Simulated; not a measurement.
# Ti2Os2, PBE with spin-orbit coupling: a self-consistent calculation at fixed positions

Program: an electronic-structure code (development build), plane waves with its own PAW datasets. The cell is strained, with displaced atoms. It was generated, and needn't be a real material.

## Input

Lengths are in Å, energies in eV and positions fractional. Keys for the starting density, mixing and convergence are left out.

```yaml
crystal:
  lattice:
    - [3.15629, 0.164035, -3.14289]
    - [0.050972, 3.081658, -0.113064]
    - [3.070843, -0.062092, 3.057443]
  atoms:
    - { symbol: Ti, position: [0.00254, 0.472421, 0.490735], spin: 1, spin_axis: [0.70858, -0.01433, 0.70549] }
    - { symbol: Ti, position: [0.479754, 0.507248, 0.024239], spin: 1, spin_axis: [0.70858, -0.01433, 0.70549] }
    - { symbol: Os, position: [0.023418, 0.997673, 0.004434], spin: 2, spin_axis: [0.70858, -0.01433, 0.70549] }
    - { symbol: Os, position: [0.511366, 0.970305, 0.494481], spin: 2, spin_axis: [0.70858, -0.01433, 0.70549] }
kpoints:
  mp_grid: { grid: [4, 6, 4], shift: [0.5, 0.5, 0.5] }
magnetization:
  noncollinear: true
  spin_orbit: true
scf:
  occupations: { method: fermi_dirac, width: 0.0592 }
hamiltonian:
  pseudopotentials: { kind: paw_fr }
  xc: pbe
basis:
  ecutwfc: 420
```

## Result

- Free energy: -27829.3955 eV per cell, -6957.3489 eV per atom (its zero depends on the PAW datasets)
- Energy extrapolated to zero smearing: -27829.3861 eV per cell
- Valence electrons: 56
- k-points at the start of the run: 96
- Spin: spinor wavefunctions, with every site's spin moment under 0.01 μB

Electrons near each atom are the smooth valence density's integral over a sphere (radii in Å: Ti 1.40, Os 1.40). The spheres may overlap, only waves up to 11 Å⁻¹ are summed, and the values aren't ionic charges.

| Atom | Electrons |
|---|---|
| Ti 1 | 11.34 |
| Ti 2 | 11.43 |
| Os 3 | 14.99 |
| Os 4 | 14.98 |

Long-wave Fourier components of the smooth valence density, as its integral over the cell times exp(-iG·r), in electrons:

| h k l | d, Å | Re | Im |
|---|---|---|---|
| 1 0 0 | 4.445 | -0.03 | -2.27 |
| 0 0 1 | 4.332 | -0.09 | -2.72 |
| 1 0 1 | 3.111 | 3.67 | -2.14 |
| 1 0 -1 | 3.093 | 3.97 | -3.67 |
| 0 1 0 | 3.074 | 3.66 | 0.94 |
| 1 1 0 | 2.621 | 0.05 | -2.44 |
| 0 1 -1 | 2.542 | 0.07 | -0.75 |
| 0 1 1 | 2.474 | 0.13 | 0.94 |
| 1 -1 0 | 2.445 | 0.17 | 2.87 |
| 1 1 -1 | 2.264 | 23.4 | 1.69 |
| 2 0 0 | 2.222 | 22.5 | -1.44 |
| 1 1 1 | 2.222 | 22.7 | 0.71 |
| 0 0 2 | 2.166 | 21.9 | -0.89 |
| 1 -1 1 | 2.153 | 21.7 | -2.94 |

This state isn't known to be the ground state.
